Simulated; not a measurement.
# Ba2ZnN2, PBE with spin-orbit coupling: a self-consistent calculation at fixed positions

Program: an electronic-structure code (development build), plane waves with its own PAW datasets. The cell is strained, with displaced atoms. It was generated, and needn't be a real material.

## Input

Lengths are in Å, energies in eV and positions fractional. Keys for the starting density, mixing and convergence are left out.

```yaml
crystal:
  lattice:
    - [0.043909, 4.198795, 0.019316]
    - [4.16426, 0.043909, -0.032938]
    - [2.155868, 2.090984, -6.448763]
  atoms:
    - { symbol: Ba, position: [0.32156, 0.342514, 0.312219] }
    - { symbol: Ba, position: [0.629272, 0.619648, 0.706548] }
    - { symbol: Zn, position: [0.016875, 0.008308, 0.994197] }
    - { symbol: "N", position: [0.166258, 0.121289, 0.707826] }
    - { symbol: "N", position: [0.865601, 0.831724, 0.284569] }
kpoints:
  mp_grid: { grid: [5, 5, 3], shift: [0.5, 0.0, 0.0] }
magnetization:
  noncollinear: true
  spin_orbit: true
scf:
  occupations: { method: fermi_dirac, width: 0.0157 }
hamiltonian:
  pseudopotentials: { kind: paw_fr }
  xc: pbe
basis:
  ecutwfc: 420
```

## Result

- Free energy: -15997.8513 eV per cell, -3199.5703 eV per atom (its zero depends on the PAW datasets)
- Energy extrapolated to zero smearing: -15997.8513 eV per cell
- Valence electrons: 42
- k-points at the start of the run: 38
- Spin: spinor wavefunctions, with every site's spin moment under 0.01 μB

Electrons near each atom are the smooth valence density's integral over a sphere (radii in Å: Ba 1.40, Zn 1.40, N 1.02). The spheres may overlap, only waves up to 11 Å⁻¹ are summed, and the values aren't ionic charges.

| Atom | Electrons |
|---|---|
| Ba 1 | 7.43 |
| Ba 2 | 7.40 |
| Zn 3 | 11.89 |
| N 4 | 4.73 |
| N 5 | 4.68 |

Long-wave Fourier components of the smooth valence density, as its integral over the cell times exp(-iG·r), in electrons:

| h k l | d, Å | Re | Im |
|---|---|---|---|
| 0 0 1 | 6.441 | 3.57 | 0.61 |
| 1 0 0 | 4.003 | 8.64 | -2.45 |
| 0 1 1 | 3.980 | 9.43 | 0.44 |
| 1 0 1 | 3.980 | 8.90 | -1.65 |
| 0 1 0 | 3.943 | 8.09 | -0.55 |
| 0 0 2 | 3.221 | -4.33 | 1.02 |
| 1 0 -1 | 3.016 | 8.41 | 1.02 |
| 0 1 2 | 3.013 | 8.94 | -1.06 |
| 1 1 1 | 2.988 | 21.9 | 0.91 |
| 1 0 2 | 2.988 | 8.66 | 0.28 |
| 0 1 -1 | 2.965 | 8.21 | -0.41 |
| 1 -1 0 | 2.925 | 21.4 | -1.90 |
| 1 1 2 | 2.715 | 4.45 | -1.10 |
| 1 1 0 | 2.705 | 4.56 | -1.72 |

This state isn't known to be the ground state.
